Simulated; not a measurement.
# Ti2O8Cl2Mn2, r2SCAN: a self-consistent calculation at fixed positions

Program: an electronic-structure code (development build), plane waves with its own PAW datasets. The cell is a known structure type with other elements put in, at an estimated volume. It was generated, and needn't be a real material.

## Input

Lengths are in Å, energies in eV and positions fractional. Keys for the starting density, mixing and convergence are left out.

```yaml
crystal:
  lattice:
    - [6.7926058, 0.0, 0.0]
    - [0.0, 6.7926058, 0.0]
    - [0.0, 0.0, 5.17068838]
  atoms:
    - { symbol: Ti, position: [0.75, 0.25, 0.0] }
    - { symbol: Ti, position: [0.25, 0.75, 0.0] }
    - { symbol: O, position: [0.25, 0.9608, 0.2067] }
    - { symbol: O, position: [0.5392, 0.25, 0.2067] }
    - { symbol: O, position: [0.25, 0.5392, 0.2067] }
    - { symbol: O, position: [0.9608, 0.25, 0.2067] }
    - { symbol: O, position: [0.75, 0.0392, 0.7933] }
    - { symbol: O, position: [0.0392, 0.75, 0.7933] }
    - { symbol: O, position: [0.75, 0.4608, 0.7933] }
    - { symbol: O, position: [0.4608, 0.75, 0.7933] }
    - { symbol: Cl, position: [0.25, 0.25, 0.7091] }
    - { symbol: Cl, position: [0.75, 0.75, 0.2909] }
    - { symbol: Mn, position: [0.25, 0.25, 0.2704] }
    - { symbol: Mn, position: [0.75, 0.75, 0.7296] }
kpoints:
  mp_grid: { grid: [3, 3, 4], shift: [0.5, 0.5, 0.0] }
magnetization:
  spin_polarized: false
scf:
  occupations: { method: fermi_dirac }
  lower_state_search: "off"
hamiltonian:
  pseudopotentials: { kind: paw }
  xc: r2scan
basis:
  ecutwfc: 500
```

## Result

- Free energy: -19532.5594 eV per cell, -1395.1828 eV per atom (its zero depends on the PAW datasets)
- Energy extrapolated to zero smearing: -19532.3166 eV per cell
- Valence electrons: 116
- k-points at the start of the run: 9
- Spin: not polarised

Electrons near each atom are the smooth valence density's integral over a sphere (radii in Å: Ti 1.40, O 0.95, Cl 1.28, Mn 1.40). The spheres may overlap, only waves up to 11 Å⁻¹ are summed, and the values aren't ionic charges.

| Atom | Electrons |
|---|---|
| Ti 1 | 12.68 |
| Ti 2 | 12.68 |
| O 3 | 5.62 |
| O 4 | 5.62 |
| O 5 | 5.62 |
| O 6 | 5.62 |
| O 7 | 5.62 |
| O 8 | 5.62 |
| O 9 | 5.62 |
| O 10 | 5.62 |
| Cl 11 | 6.12 |
| Cl 12 | 6.12 |
| Mn 13 | 14.57 |
| Mn 14 | 14.57 |

Long-wave Fourier components of the smooth valence density, as its integral over the cell times exp(-iG·r), in electrons:

| h k l | d, Å | Re | Im |
|---|---|---|---|
| 0 0 1 | 5.171 | 24.7 | 0.00 |
| 1 1 0 | 4.803 | -6.16 | 0.00 |
| 1 -1 0 | 4.803 | 6.16 | 0.00 |
| 0 1 1 | 4.114 | -29.1 | 0.00 |
| 0 1 -1 | 4.114 | 29.1 | 0.00 |
| 1 0 1 | 4.114 | -29.1 | 0.00 |
| 1 0 -1 | 4.114 | 29.1 | 0.00 |
| 1 1 1 | 3.519 | 23.5 | 0.00 |
| 1 1 -1 | 3.519 | 23.5 | 0.00 |
| 1 -1 1 | 3.519 | -23.5 | 0.00 |
| 1 -1 -1 | 3.519 | -23.5 | 0.00 |
| 0 2 0 | 3.396 | -47.2 | 0.00 |
| 2 0 0 | 3.396 | -47.2 | 0.00 |
| 0 2 1 | 2.839 | -9.99 | 0.00 |

This state isn't known to be the ground state.
